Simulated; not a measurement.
# H2V, a composed functional: a self-consistent calculation at fixed positions

Program: an electronic-structure code (development build), plane waves with its own PAW datasets. The cell is a known structure type with other elements put in, at an estimated volume. It was generated, and needn't be a real material.

## Input

Lengths are in Å, energies in eV and positions fractional. Keys for the starting density, mixing and convergence are left out.

```yaml
crystal:
  lattice:
    - [0.0, 1.991256, 1.991256]
    - [1.991256, 0.0, 1.991256]
    - [1.991256, 1.991256, 0.0]
  atoms:
    - { symbol: H, position: [0.25, 0.25, 0.25], spin: 0.0 }
    - { symbol: H, position: [0.75, 0.75, 0.75], spin: 0.0 }
    - { symbol: V, position: [0.0, 0.0, 0.0], spin: 2.0 }
kpoints:
  mp_grid: { grid: [8, 8, 8], shift: [0, 0, 0] }
magnetization:
  spin_polarized: true
scf:
  occupations: { method: gaussian, width: 0.0396 }
hamiltonian:
  pseudopotentials: { kind: paw }
  xc:
    exchange: pbe
    correlation: pbe
    exx: { coeff: 0.324, omega: 0.239 }
basis:
  ecutwfc: 420
```

## Result

- Free energy: -2943.1313 eV per cell, -981.0438 eV per atom (its zero depends on the PAW datasets)
- Energy extrapolated to zero smearing: -2943.1311 eV per cell
- Valence electrons: 15
- k-points at the start of the run: 29
- Spin: collinear
- Total spin moment of the cell: about -1.2 μB

Electrons near each atom are the smooth valence density's integral over a sphere (radii in Å: H 0.66, V 1.40). The spheres may overlap, only waves up to 11 Å⁻¹ are summed, and the values aren't ionic charges. The spin moments are the program's own, from other spheres that don't overlap.

| Atom | Electrons | Spin moment, μB |
|---|---|---|
| H 1 | 0.86 | 0.00 |
| H 2 | 0.86 | 0.00 |
| V 3 | 13.21 | -0.86 |

Long-wave Fourier components of the smooth valence density, as its integral over the cell times exp(-iG·r), in electrons:

| h k l | d, Å | Re | Im |
|---|---|---|---|
| 0 0 1 | 2.299 | 6.60 | 0.00 |
| 0 1 0 | 2.299 | 6.60 | 0.00 |
| 1 0 0 | 2.299 | 6.60 | 0.00 |
| 1 1 1 | 2.299 | 6.60 | 0.00 |
| 0 1 1 | 1.991 | 4.77 | 0.00 |
| 1 0 1 | 1.991 | 4.77 | 0.00 |
| 1 1 0 | 1.991 | 4.77 | 0.00 |
| 0 1 -1 | 1.408 | 3.82 | 0.00 |
| 1 0 -1 | 1.408 | 3.82 | 0.00 |
| 1 1 2 | 1.408 | 3.82 | 0.00 |
| 1 2 1 | 1.408 | 3.82 | 0.00 |
| 1 -1 0 | 1.408 | 3.82 | 0.00 |
| 2 1 1 | 1.408 | 3.82 | 0.00 |
| 0 1 2 | 1.201 | 2.27 | 0.00 |

This state isn't known to be the ground state.
